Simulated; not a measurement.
# YbIn5Ni, PBE: a self-consistent calculation at fixed positions

Program: an electronic-structure code (development build), plane waves with its own PAW datasets. The cell is a known structure type with other elements put in, then strained and with its atoms displaced. It was generated, and needn't be a real material.

## Input

Lengths are in Å, energies in eV and positions fractional. Keys for the starting density, mixing and convergence are left out.

```yaml
crystal:
  lattice:
    - [4.840388, -0.016951, 0.168336]
    - [-0.016951, 4.756664, -0.047834]
    - [0.274455, -0.077988, 7.424566]
  atoms:
    - { symbol: Yb, position: [0.006451, 0.969785, 0.993559] }
    - { symbol: In, position: [0.493392, 0.5117, 0.965085] }
    - { symbol: In, position: [0.499695, 0.997695, 0.287732] }
    - { symbol: In, position: [0.000105, 0.502713, 0.298881] }
    - { symbol: In, position: [0.492547, 0.988973, 0.708233] }
    - { symbol: In, position: [0.997817, 0.488831, 0.692589] }
    - { symbol: Ni, position: [0.974914, 0.003716, 0.480286] }
kpoints:
  mp_grid: { grid: [4, 4, 3], shift: [0.0, 0.5, 0.5] }
magnetization:
  spin_polarized: false
scf:
  occupations: { method: fermi_dirac }
  lower_state_search: "off"
hamiltonian:
  pseudopotentials: { kind: paw }
  xc: pbe
basis:
  ecutwfc: 420
```

## Result

- Free energy: -47625.5523 eV per cell, -6803.6503 eV per atom (its zero depends on the PAW datasets)
- Energy extrapolated to zero smearing: -47625.4895 eV per cell
- Valence electrons: 107
- k-points at the start of the run: 24
- Spin: not polarised

Electrons near each atom are the smooth valence density's integral over a sphere (radii in Å: Yb 1.40, In 1.40, Ni 1.38). The spheres may overlap, only waves up to 11 Å⁻¹ are summed, and the values aren't ionic charges.

| Atom | Electrons |
|---|---|
| Yb 1 | 22.06 |
| In 2 | 11.46 |
| In 3 | 11.41 |
| In 4 | 11.46 |
| In 5 | 11.46 |
| In 6 | 11.45 |
| Ni 7 | 17.42 |

Long-wave Fourier components of the smooth valence density, as its integral over the cell times exp(-iG·r), in electrons:

| h k l | d, Å | Re | Im |
|---|---|---|---|
| 0 0 1 | 7.409 | 3.16 | 1.04 |
| 1 0 0 | 4.831 | 25.9 | 0.91 |
| 0 1 0 | 4.756 | 25.6 | 4.50 |
| 1 0 1 | 4.186 | -6.10 | -6.82 |
| 0 1 -1 | 4.040 | -4.16 | 7.70 |
| 0 1 1 | 3.966 | -4.28 | 1.54 |
| 1 0 -1 | 3.920 | -7.35 | -0.25 |
| 0 0 2 | 3.705 | 11.3 | 7.76 |
| 1 -1 0 | 3.399 | 6.13 | 0.14 |
| 1 1 0 | 3.379 | 6.65 | 2.62 |
| 1 -1 1 | 3.168 | 19.2 | -4.82 |
| 1 1 1 | 3.117 | 21.1 | 1.78 |
| 1 0 2 | 3.047 | 23.7 | 2.51 |
| 1 1 -1 | 3.034 | 17.3 | -0.06 |

This state isn't known to be the ground state.
